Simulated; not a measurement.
# NaBiCs2Cl6, PBE: a self-consistent calculation at fixed positions

Program: an electronic-structure code (development build), plane waves with its own PAW datasets. The cell is strained, with displaced atoms. It was generated, and needn't be a real material.

## Input

Lengths are in Å, energies in eV and positions fractional. Keys for the starting density, mixing and convergence are left out.

```yaml
crystal:
  lattice:
    - [0.000581, 5.458415, 5.46549]
    - [5.44139, 0.020095, 5.445977]
    - [5.445122, 5.442633, 0.016363]
  atoms:
    - { symbol: Na, position: [0.995758, 0.983129, 0.999487] }
    - { symbol: Bi, position: [0.505009, 0.506597, 0.49984] }
    - { symbol: Cs, position: [0.245879, 0.232202, 0.25584] }
    - { symbol: Cs, position: [0.74875, 0.75183, 0.736114] }
    - { symbol: Cl, position: [0.748415, 0.245803, 0.260141] }
    - { symbol: Cl, position: [0.253018, 0.744383, 0.248253] }
    - { symbol: Cl, position: [0.247007, 0.756484, 0.747441] }
    - { symbol: Cl, position: [0.740597, 0.259494, 0.743595] }
    - { symbol: Cl, position: [0.244709, 0.256443, 0.752335] }
    - { symbol: Cl, position: [0.76914, 0.730207, 0.260376] }
kpoints:
  mp_grid: { grid: [3, 3, 3], shift: [0.0, 0.5, 0.5] }
magnetization:
  spin_polarized: false
scf:
  occupations: { method: gaussian, width: 0.1932 }
  lower_state_search: "off"
hamiltonian:
  pseudopotentials: { kind: paw }
  xc: pbe
basis:
  ecutwfc: 420
```

## Result

- Free energy: -31717.6204 eV per cell, -3171.7620 eV per atom (its zero depends on the PAW datasets)
- Energy extrapolated to zero smearing: -31717.6204 eV per cell
- Valence electrons: 84
- k-points at the start of the run: 14
- Spin: not polarised

Electrons near each atom are the smooth valence density's integral over a sphere (radii in Å: Na 1.40, Bi 1.40, Cs 1.40, Cl 1.28). The spheres may overlap, only waves up to 11 Å⁻¹ are summed, and the values aren't ionic charges.

| Atom | Electrons |
|---|---|
| Na 1 | 8.30 |
| Bi 2 | 12.57 |
| Cs 3 | 6.67 |
| Cs 4 | 6.67 |
| Cl 5 | 6.20 |
| Cl 6 | 6.21 |
| Cl 7 | 6.22 |
| Cl 8 | 6.23 |
| Cl 9 | 6.20 |
| Cl 10 | 6.23 |

Long-wave Fourier components of the smooth valence density, as the integral over the cell of the density times exp(-iG·r), in electrons:

| h k l | d, Å | Re | Im |
|---|---|---|---|
| 1 1 1 | 6.300 | -4.42 | 1.87 |
| 1 0 0 | 6.299 | -3.65 | 0.49 |
| 0 0 1 | 6.275 | -6.09 | 0.01 |
| 0 1 0 | 6.269 | -4.67 | 1.35 |
| 1 1 0 | 5.447 | 18.8 | -0.44 |
| 0 1 1 | 5.443 | 18.8 | 0.00 |
| 1 0 1 | 5.440 | 18.8 | -2.25 |
| 2 1 1 | 3.862 | 16.3 | 1.42 |
| 1 0 -1 | 3.852 | 16.3 | -0.60 |
| 1 1 2 | 3.849 | 16.2 | 0.43 |
| 1 2 1 | 3.849 | 16.0 | 2.34 |
| 1 -1 0 | 3.846 | 16.2 | -2.08 |
| 0 1 -1 | 3.837 | 16.3 | 0.31 |
| 2 1 0 | 3.291 | -3.29 | 1.93 |

This state isn't known to be the ground state.
